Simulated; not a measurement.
# CH4, a composed functional: a self-consistent calculation at fixed positions

Program: an electronic-structure code (development build), plane waves with its own PAW datasets. The system is an isolated atom, molecule or cluster in a periodic box.

## Input

Lengths are in Å, energies in eV and positions fractional. Keys for the starting density, mixing and convergence are left out.

```yaml
crystal:
  lattice:
    - [11.474759, 0.0, 0.0]
    - [0.0, 11.443123, 0.0]
    - [0.0, 0.0, 11.349792]
  atoms:
    - { symbol: C, position: [0.483741703, 0.492499341, 0.477920797] }
    - { symbol: H, position: [0.429727746, 0.430915814, 0.434459267] }
    - { symbol: H, position: [0.473332385, 0.569084186, 0.435114445] }
    - { symbol: H, position: [0.570272254, 0.460013295, 0.478878135] }
    - { symbol: H, position: [0.452985702, 0.500696176, 0.565540733] }
kpoints:
  mp_grid: { grid: [1, 1, 1], shift: [0.0, 0.0, 0.0] }
magnetization:
  spin_polarized: false
scf:
  occupations: { method: fermi_dirac }
  lower_state_search: "off"
hamiltonian:
  pseudopotentials: { kind: paw }
  xc: { exchange: r2scan, correlation: pbe }
basis:
  ecutwfc: 500
```

## Result

- Free energy: -317.0754 eV per cell, -63.4151 eV per atom (its zero depends on the PAW datasets)
- Energy extrapolated to zero smearing: -317.0754 eV per cell
- Valence electrons: 8
- k-points at the start of the run: 1
- Spin: not polarised

Electrons near each atom are the smooth valence density's integral over a sphere (radii in Å: C 1.06, H 0.66). The spheres may overlap, only waves up to 11 Å⁻¹ are summed, and the values aren't ionic charges.

| Atom | Electrons |
|---|---|
| C 1 | 4.81 |
| H 2 | 0.92 |
| H 3 | 0.99 |
| H 4 | 0.92 |
| H 5 | 0.92 |

Long-wave Fourier components of the smooth valence density, as its integral over the cell times exp(-iG·r), in electrons:

| h k l | d, Å | Re | Im |
|---|---|---|---|
| 1 0 0 | 11.475 | -7.50 | -0.83 |
| 0 1 0 | 11.443 | -7.54 | -0.42 |
| 0 0 1 | 11.350 | -7.46 | -1.04 |
| 1 1 0 | 8.103 | 7.04 | 1.13 |
| 1 -1 0 | 8.103 | 7.09 | 0.41 |
| 1 0 1 | 8.069 | 6.88 | 1.72 |
| 1 0 -1 | 8.069 | 7.10 | -0.23 |
| 0 1 1 | 8.058 | 6.98 | 1.34 |
| 0 1 -1 | 8.058 | 7.10 | -0.55 |
| 1 1 1 | 6.595 | -6.44 | -1.88 |
| 1 1 -1 | 6.595 | -6.72 | -0.17 |
| 1 -1 1 | 6.595 | -6.57 | -1.26 |
| 1 -1 -1 | 6.595 | -6.67 | 0.56 |
| 2 0 0 | 5.737 | 6.15 | 1.48 |

This state isn't known to be the ground state.
